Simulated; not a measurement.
# InKRb2F6, r2SCAN: a self-consistent calculation at fixed positions

Program: an electronic-structure code (development build), plane waves with its own PAW datasets. The cell is strained, with displaced atoms. It was generated, and needn't be a real material.

## Input

Lengths are in Å, energies in eV and positions fractional. Keys for the starting density, mixing and convergence are left out.

```yaml
crystal:
  lattice:
    - [0.023405, 4.470927, 4.504301]
    - [4.466249, 0.01482, 4.512885]
    - [4.572138, 4.585401, -0.091069]
  atoms:
    - { symbol: In, position: [0.015329, 0.006161, 0.010593] }
    - { symbol: K, position: [0.503569, 0.497053, 0.501604] }
    - { symbol: Rb, position: [0.257991, 0.241817, 0.253763] }
    - { symbol: Rb, position: [0.727499, 0.783489, 0.757815] }
    - { symbol: F, position: [0.251368, 0.221311, 0.7593] }
    - { symbol: F, position: [0.773896, 0.786291, 0.213523] }
    - { symbol: F, position: [0.788956, 0.20857, 0.201799] }
    - { symbol: F, position: [0.227593, 0.749563, 0.765459] }
    - { symbol: F, position: [0.230887, 0.756965, 0.230404] }
    - { symbol: F, position: [0.79877, 0.19453, 0.772463] }
kpoints:
  mp_grid: { grid: [4, 4, 4], shift: [0.0, 0.5, 0.0] }
magnetization:
  spin_polarized: false
scf:
  occupations: { method: gaussian, width: 0.1436 }
  lower_state_search: "off"
hamiltonian:
  pseudopotentials: { kind: paw }
  xc: r2scan
basis:
  ecutwfc: 500
```

## Result

- Free energy: -18580.0168 eV per cell, -1858.0017 eV per atom (its zero depends on the PAW datasets)
- Energy extrapolated to zero smearing: -18580.0168 eV per cell
- Valence electrons: 82
- k-points at the start of the run: 32
- Spin: not polarised

Electrons near each atom are the smooth valence density's integral over a sphere (radii in Å: In 1.40, K 1.40, Rb 1.40, F 0.96). The spheres may overlap, only waves up to 11 Å⁻¹ are summed, and the values aren't ionic charges.

| Atom | Electrons |
|---|---|
| In 1 | 12.19 |
| K 2 | 7.95 |
| Rb 3 | 7.44 |
| Rb 4 | 7.44 |
| F 5 | 6.75 |
| F 6 | 6.74 |
| F 7 | 6.86 |
| F 8 | 6.72 |
| F 9 | 6.77 |
| F 10 | 6.74 |

Long-wave Fourier components of the smooth valence density, as the integral over the cell of the density times exp(-iG·r), in electrons:

| h k l | d, Å | Re | Im |
|---|---|---|---|
| 0 0 1 | 5.348 | 9.58 | -0.11 |
| 1 1 1 | 5.207 | 7.73 | -1.36 |
| 0 1 0 | 5.183 | 11.7 | -0.03 |
| 1 0 0 | 5.170 | 8.06 | -1.34 |
| 1 1 0 | 4.553 | 17.5 | 2.18 |
| 1 0 1 | 4.519 | 17.8 | 0.10 |
| 0 1 1 | 4.506 | 18.1 | 0.27 |
| 0 1 -1 | 3.242 | 12.4 | -0.26 |
| 1 1 2 | 3.237 | 12.1 | -5.94 |
| 1 0 -1 | 3.231 | 12.2 | 2.95 |
| 1 2 1 | 3.174 | 11.5 | -3.80 |
| 2 1 1 | 3.173 | 11.2 | 0.33 |
| 1 -1 0 | 3.146 | 12.1 | 4.29 |
| 1 1 -1 | 2.778 | 2.21 | 0.33 |

This state isn't known to be the ground state.
